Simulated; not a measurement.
# As2Na6, r2SCAN: a self-consistent calculation at fixed positions

Program: an electronic-structure code (development build), plane waves with its own PAW datasets. The cell is a slab in vacuum. It was generated, and needn't be a real material.

## Input

Lengths are in Å, energies in eV and positions fractional. Keys for the starting density, mixing and convergence are left out.

```yaml
crystal:
  lattice:
    - [4.961479, 0.0, 0.0]
    - [-2.497292, -4.224439, 0.0]
    - [0.0, 0.0, 24.21010745]
  atoms:
    - { symbol: As, position: [0.634691, 0.340776, 0.4180219] }
    - { symbol: As, position: [0.363336, 0.689691, 0.57295694] }
    - { symbol: Na, position: [0.984659, 0.008809, 0.42787418] }
    - { symbol: Na, position: [0.023799, 0.962965, 0.58895155] }
    - { symbol: Na, position: [0.687159, 0.284033, 0.52754873] }
    - { symbol: Na, position: [0.337459, 0.65793, 0.35109303] }
    - { symbol: Na, position: [0.646505, 0.322211, 0.64890697] }
    - { symbol: Na, position: [0.349574, 0.651462, 0.47492253] }
kpoints:
  mp_grid: { grid: [4, 4, 1], shift: [0.0, 0.5, 0.0] }
magnetization:
  spin_polarized: false
scf:
  occupations: { method: fermi_dirac, width: 0.045 }
  lower_state_search: "off"
hamiltonian:
  pseudopotentials: { kind: paw }
  xc: r2scan
efield:
  axis: 3
  dipole_correction: true
basis:
  ecutwfc: 500
```

## Result

- Free energy: -18663.1570 eV per cell, -2332.8946 eV per atom (its zero depends on the PAW datasets)
- Energy extrapolated to zero smearing: -18663.1569 eV per cell
- Valence electrons: 84
- k-points at the start of the run: 8
- Spin: not polarised

Electrons near each atom are the smooth valence density's integral over a sphere (radii in Å: As 1.40, Na 1.40). The spheres may overlap, only waves up to 11 Å⁻¹ are summed, and the values aren't ionic charges.

| Atom | Electrons |
|---|---|
| As 1 | 14.06 |
| As 2 | 14.11 |
| Na 3 | 8.37 |
| Na 4 | 8.39 |
| Na 5 | 8.43 |
| Na 6 | 8.18 |
| Na 7 | 8.18 |
| Na 8 | 8.51 |

Long-wave Fourier components of the smooth valence density, as the integral over the cell of the density times exp(-iG·r), in electrons:

| h k l | d, Å | Re | Im |
|---|---|---|---|
| 0 0 1 | 24.210 | -70.3 | 0.20 |
| 0 0 2 | 12.105 | 37.2 | -0.26 |
| 0 0 3 | 8.070 | -2.91 | 0.19 |
| 0 0 4 | 6.053 | -17.8 | -0.04 |
| 0 0 5 | 4.842 | 22.0 | -0.13 |
| 1 -1 0 | 4.286 | -9.89 | 0.28 |
| 1 0 0 | 4.271 | -17.2 | -0.08 |
| 0 1 0 | 4.224 | -9.75 | 0.73 |
| 1 -1 1 | 4.220 | 11.5 | -2.19 |
| 1 -1 -1 | 4.220 | 4.11 | 0.32 |
| 1 0 1 | 4.206 | 11.2 | 0.86 |
| 1 0 -1 | 4.206 | 15.8 | -0.73 |
| 0 1 1 | 4.162 | 8.38 | 2.00 |
| 0 1 -1 | 4.162 | 5.96 | -3.75 |

This state isn't known to be the ground state.
